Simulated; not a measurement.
# O2Cs2Cu, a composed functional: a self-consistent calculation at fixed positions

Program: an electronic-structure code (development build), plane waves with its own PAW datasets. The cell is a known structure type with other elements put in, at an estimated volume. It was generated, and needn't be a real material.

## Input

Lengths are in Å, energies in eV and positions fractional. Keys for the starting density, mixing and convergence are left out.

```yaml
crystal:
  lattice:
    - [0.0, 4.05788106, 0.0]
    - [4.05788106, 0.0, 0.0]
    - [2.02894053, 2.02894053, -6.97110605]
  atoms:
    - { symbol: O, position: [0.138, 0.138, 0.724], spin: 0.0 }
    - { symbol: O, position: [0.862, 0.862, 0.276], spin: 0.0 }
    - { symbol: Cs, position: [0.338, 0.338, 0.324], spin: 0.0 }
    - { symbol: Cs, position: [0.662, 0.662, 0.676], spin: 0.0 }
    - { symbol: Cu, position: [0.0, 0.0, 0.0], spin: 1.0 }
kpoints:
  mp_grid: { grid: [5, 5, 3], shift: [0, 0, 0] }
magnetization:
  spin_polarized: true
scf:
  occupations: { method: fermi_dirac }
hamiltonian:
  pseudopotentials: { kind: paw }
  xc: { exchange: pbesol, correlation: pbesol, exx: { coeff: 0.139 } }
basis:
  ecutwfc: 420
```

## Result

- Free energy: -18918.9846 eV per cell, -3783.7969 eV per atom (its zero depends on the PAW datasets)
- Energy extrapolated to zero smearing: -18918.9803 eV per cell
- Valence electrons: 49
- k-points at the start of the run: 24
- Spin: collinear
- Total spin moment of the cell: about 1.0 μB

Electrons near each atom are the smooth valence density's integral over a sphere (radii in Å: O 0.95, Cs 1.40, Cu 1.40). The spheres may overlap, only waves up to 11 Å⁻¹ are summed, and the values aren't ionic charges. The spin moments are the program's own, from other spheres that don't overlap.

| Atom | Electrons | Spin moment, μB |
|---|---|---|
| O 1 | 5.52 | 0.32 |
| O 2 | 5.52 | 0.32 |
| Cs 3 | 6.75 | 0.01 |
| Cs 4 | 6.75 | 0.01 |
| Cu 5 | 18.59 | 0.32 |

Long-wave Fourier components of the smooth valence density, as its integral over the cell times exp(-iG·r), in electrons:

| h k l | d, Å | Re | Im |
|---|---|---|---|
| 0 0 1 | 6.971 | 9.55 | 0.00 |
| 0 1 0 | 3.896 | 17.9 | 0.00 |
| 0 1 1 | 3.896 | 17.9 | 0.00 |
| 1 0 0 | 3.896 | 17.9 | 0.00 |
| 1 0 1 | 3.896 | 17.9 | 0.00 |
| 0 0 2 | 3.486 | 1.20 | 0.00 |
| 0 1 2 | 3.057 | 12.9 | 0.00 |
| 0 1 -1 | 3.057 | 12.9 | 0.00 |
| 1 0 2 | 3.057 | 13.0 | 0.00 |
| 1 0 -1 | 3.057 | 13.0 | 0.00 |
| 1 1 1 | 2.869 | 28.4 | 0.00 |
| 1 -1 0 | 2.869 | 28.4 | 0.00 |
| 1 1 0 | 2.653 | 10.3 | 0.00 |
| 1 1 2 | 2.653 | 10.3 | 0.00 |

This state isn't known to be the ground state.
